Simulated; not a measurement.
# BrCl6V2Cs3, a composed functional: a self-consistent calculation at fixed positions

Program: an electronic-structure code (development build), plane waves with its own PAW datasets. The cell is a crystal's, with a point defect. It was generated, and needn't be a real material.

## Input

Lengths are in Å, energies in eV and positions fractional. Keys for the starting density, mixing and convergence are left out.

```yaml
crystal:
  lattice:
    - [-0.015358, 5.109111, 0.010651]
    - [5.08447, -0.015358, -0.003964]
    - [2.544877, 2.519142, -13.368215]
  atoms:
    - { symbol: Br, position: [0.524945, 0.496451, 0.995833] }
    - { symbol: Cl, position: [0.593904, 0.097956, 0.791032] }
    - { symbol: Cl, position: [0.123382, 0.557363, 0.771462] }
    - { symbol: Cl, position: [0.40426, 0.954465, 0.207342] }
    - { symbol: Cl, position: [0.87229, 0.389373, 0.219752] }
    - { symbol: V, position: [0.408888, 0.399222, 0.214401] }
    - { symbol: V, position: [0.631119, 0.599246, 0.797874] }
    - { symbol: Cs, position: [0.198402, 0.201251, 0.624309] }
    - { symbol: Cs, position: [0.751113, 0.800633, 0.391971] }
    - { symbol: Cl, position: [0.30119, 0.286013, 0.394363] }
    - { symbol: Cl, position: [0.691412, 0.654784, 0.619494] }
    - { symbol: Cs, position: [0.993403, 0.962897, 0.994603] }
kpoints:
  mp_grid: { grid: [4, 4, 2], shift: [0.0, 0.0, 0.5] }
magnetization:
  spin_polarized: false
scf:
  occupations: { method: fermi_dirac }
  lower_state_search: "off"
hamiltonian:
  pseudopotentials: { kind: paw }
  xc: { exchange: r2scan, correlation: pbe }
basis:
  ecutwfc: 500
```

## Result

- Free energy: -32201.9792 eV per cell, -2683.4983 eV per atom (its zero depends on the PAW datasets)
- Energy extrapolated to zero smearing: -32201.7430 eV per cell
- Valence electrons: 102
- k-points at the start of the run: 16
- Spin: not polarised

Electrons near each atom are the smooth valence density's integral over a sphere (radii in Å: Br 1.40, Cl 1.28, V 1.40, Cs 1.40). The spheres may overlap, only waves up to 11 Å⁻¹ are summed, and the values aren't ionic charges.

| Atom | Electrons |
|---|---|
| Br 1 | 6.17 |
| Cl 2 | 6.29 |
| Cl 3 | 6.31 |
| Cl 4 | 6.32 |
| Cl 5 | 6.30 |
| V 6 | 11.90 |
| V 7 | 11.81 |
| Cs 8 | 6.74 |
| Cs 9 | 6.72 |
| Cl 10 | 6.31 |
| Cl 11 | 6.32 |
| Cs 12 | 6.69 |

Long-wave Fourier components of the smooth valence density, as its integral over the cell times exp(-iG·r), in electrons:

| h k l | d, Å | Re | Im |
|---|---|---|---|
| 0 0 1 | 13.371 | 4.55 | 1.39 |
| 0 0 2 | 6.686 | -26.1 | 1.24 |
| 1 0 0 | 5.022 | -18.8 | 3.41 |
| 1 0 1 | 5.014 | -13.7 | 5.05 |
| 0 1 1 | 4.996 | -14.4 | -1.41 |
| 0 1 0 | 4.994 | -17.2 | -2.98 |
| 0 0 3 | 4.457 | -5.04 | 0.46 |
| 1 0 -1 | 4.441 | 7.46 | -0.83 |
| 1 0 2 | 4.425 | 6.29 | -1.77 |
| 0 1 2 | 4.419 | 8.64 | 4.88 |
| 0 1 -1 | 4.414 | 9.59 | 3.97 |
| 1 0 -2 | 3.702 | 19.0 | 1.29 |
| 0 1 3 | 3.688 | 16.3 | 0.33 |
| 1 0 3 | 3.687 | 17.3 | -3.29 |

This state isn't known to be the ground state.
